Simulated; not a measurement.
# La4Ni4O12, PBE +U: a self-consistent calculation at fixed positions

Program: an electronic-structure code (development build), plane waves with its own PAW datasets. The cell matches entry 1000308 of the Crystallography Open Database, at 1.034 times its volume per atom.

## Input

Lengths are in Å, energies in eV and positions fractional. Keys for the starting density, mixing and convergence are left out.

```yaml
crystal:
  lattice:
    - [0.0, 3.18438966, 8.83359713]
    - [-2.75776208, -1.59219483, 8.83359713]
    - [2.75776208, -1.59219483, 8.83359713]
  atoms:
    - { symbol: La, position: [0.125, 0.125, 0.125] }
    - { symbol: La, position: [0.625, 0.625, 0.625] }
    - { symbol: La, position: [0.375, 0.375, 0.375] }
    - { symbol: La, position: [0.875, 0.875, 0.875] }
    - { symbol: Ni, position: [0.0, 0.0, 0.0] }
    - { symbol: Ni, position: [0.5, 0.5, 0.5] }
    - { symbol: Ni, position: [0.25, 0.25, 0.25] }
    - { symbol: Ni, position: [0.75, 0.75, 0.75] }
    - { symbol: O, position: [0.125, 0.5782, 0.6718] }
    - { symbol: O, position: [0.625, 0.0782, 0.1718] }
    - { symbol: O, position: [0.1718, 0.625, 0.0782] }
    - { symbol: O, position: [0.6718, 0.125, 0.5782] }
    - { symbol: O, position: [0.0782, 0.1718, 0.625] }
    - { symbol: O, position: [0.5782, 0.6718, 0.125] }
    - { symbol: O, position: [0.375, 0.9218, 0.8282] }
    - { symbol: O, position: [0.875, 0.4218, 0.3282] }
    - { symbol: O, position: [0.3282, 0.875, 0.4218] }
    - { symbol: O, position: [0.8282, 0.375, 0.9218] }
    - { symbol: O, position: [0.4218, 0.3282, 0.875] }
    - { symbol: O, position: [0.9218, 0.8282, 0.375] }
kpoints:
  mp_grid: { grid: [4, 4, 4], shift: [0.0, 0.0, 0.0] }
magnetization:
  spin_polarized: true
scf:
  occupations: { method: fermi_dirac }
hamiltonian:
  pseudopotentials: { kind: paw }
  xc: pbe
  hubbard:
    projectors: all-electron-ortho-atomic
    sites: [{ species: Ni, l: d, u_eff: 5.37 }]
basis:
  ecutwfc: 420
```

## Result

- Free energy: -55173.4579 eV per cell, -2758.6729 eV per atom (its zero depends on the PAW datasets)
- Energy extrapolated to zero smearing: -55173.4077 eV per cell
- Valence electrons: 188
- k-points at the start of the run: 13
- Spin: collinear
- Total spin moment of the cell: about 4.0 μB

Electrons near each atom are the smooth valence density's integral over a sphere (radii in Å: La 1.40, Ni 1.38, O 0.95). The spheres may overlap, only waves up to 11 Å⁻¹ are summed, and the values aren't ionic charges. The spin moments are the program's own, from other spheres that don't overlap.

| Atom | Electrons | Spin moment, μB |
|---|---|---|
| La 1 | 8.11 | 0.00 |
| La 2 | 8.11 | 0.00 |
| La 3 | 8.11 | 0.00 |
| La 4 | 8.11 | 0.00 |
| Ni 5 | 18.39 | 1.27 |
| Ni 6 | 18.39 | 1.27 |
| Ni 7 | 18.39 | 1.27 |
| Ni 8 | 18.39 | 1.27 |
| O 9 | 5.67 | -0.10 |
| O 10 | 5.67 | -0.10 |
| O 11 | 5.67 | -0.10 |
| O 12 | 5.67 | -0.10 |
| O 13 | 5.67 | -0.10 |
| O 14 | 5.67 | -0.10 |
| O 15 | 5.67 | -0.10 |
| O 16 | 5.67 | -0.10 |
| O 17 | 5.67 | -0.10 |
| O 18 | 5.67 | -0.10 |
| O 19 | 5.67 | -0.10 |
| O 20 | 5.67 | -0.10 |

Long-wave Fourier components of the smooth valence density, as its integral over the cell times exp(-iG·r), in electrons:

| h k l | d, Å | Re | Im |
|---|---|---|---|
| 2 1 1 | 3.875 | 54.9 | 0.00 |
| 1 2 1 | 3.875 | 54.9 | 0.00 |
| 1 1 2 | 3.875 | 54.9 | 0.00 |
| 1 0 -1 | 2.758 | 46.8 | 0.00 |
| 1 -1 0 | 2.758 | 46.8 | 0.00 |
| 0 1 -1 | 2.758 | 46.8 | 0.00 |
| 3 3 2 | 2.722 | 49.1 | 0.00 |
| 3 2 3 | 2.722 | 49.1 | 0.00 |
| 2 3 3 | 2.722 | 49.1 | 0.00 |
| 2 3 1 | 2.339 | -16.7 | 0.00 |
| 3 2 1 | 2.339 | 16.7 | 0.00 |
| 1 3 2 | 2.339 | 16.7 | 0.00 |
| 3 1 2 | 2.339 | -16.7 | 0.00 |
| 1 2 3 | 2.339 | -16.7 | 0.00 |

This state isn't known to be the ground state.
